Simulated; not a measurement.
# S2CuAu, PBE: a self-consistent calculation at fixed positions

Program: an electronic-structure code (development build), plane waves with its own PAW datasets. The cell is a known structure type with other elements put in, then strained and with its atoms displaced. It was generated, and needn't be a real material.

## Input

Lengths are in Å, energies in eV and positions fractional. Keys for the starting density, mixing and convergence are left out.

```yaml
crystal:
  lattice:
    - [2.823148, 0.003229, 0.003675]
    - [0.004192, 3.647692, 0.001072]
    - [0.008099, 0.00182, 6.21091]
  atoms:
    - { symbol: S, position: [0.48661, 0.496055, 0.797454] }
    - { symbol: Cu, position: [0.461993, 0.004912, 0.551334] }
    - { symbol: Au, position: [0.033384, 0.496486, 0.463324] }
    - { symbol: S, position: [0.001591, 0.000424, 0.221008] }
kpoints:
  mp_grid: { grid: [6, 5, 3], shift: [0.0, 0.0, 0.5] }
magnetization:
  spin_polarized: false
scf:
  occupations: { method: fermi_dirac }
  lower_state_search: "off"
hamiltonian:
  pseudopotentials: { kind: paw }
  xc: pbe
basis:
  ecutwfc: 420
```

## Result

- Free energy: -21575.4306 eV per cell, -5393.8577 eV per atom (its zero depends on the PAW datasets)
- Energy extrapolated to zero smearing: -21575.3869 eV per cell
- Valence electrons: 50
- k-points at the start of the run: 46
- Spin: not polarised

Electrons near each atom are the smooth valence density's integral over a sphere (radii in Å: S 1.32, Cu 1.40, Au 1.40). The spheres may overlap, only waves up to 11 Å⁻¹ are summed, and the values aren't ionic charges.

| Atom | Electrons |
|---|---|
| S 1 | 5.29 |
| Cu 2 | 19.53 |
| Au 3 | 18.55 |
| S 4 | 5.38 |

Long-wave Fourier components of the smooth valence density, as its integral over the cell times exp(-iG·r), in electrons:

| h k l | d, Å | Re | Im |
|---|---|---|---|
| 0 0 1 | 6.211 | -30.7 | 1.65 |
| 0 1 0 | 3.648 | 2.24 | -0.88 |
| 0 1 1 | 3.146 | -2.40 | 2.82 |
| 0 1 -1 | 3.144 | -2.69 | -1.46 |
| 0 0 2 | 3.105 | 17.8 | -2.95 |
| 1 0 0 | 2.823 | -3.00 | -5.89 |
| 1 0 1 | 2.573 | 3.35 | -4.98 |
| 1 0 -1 | 2.568 | 2.02 | 15.0 |
| 0 1 2 | 2.365 | 1.83 | -13.5 |
| 0 1 -2 | 2.364 | 2.10 | 12.6 |
| 1 1 0 | 2.235 | -17.8 | -0.87 |
| 1 -1 0 | 2.230 | -17.5 | -1.31 |
| 1 1 1 | 2.105 | 19.7 | -1.02 |
| 1 1 -1 | 2.101 | 17.7 | 2.95 |

This state isn't known to be the ground state.
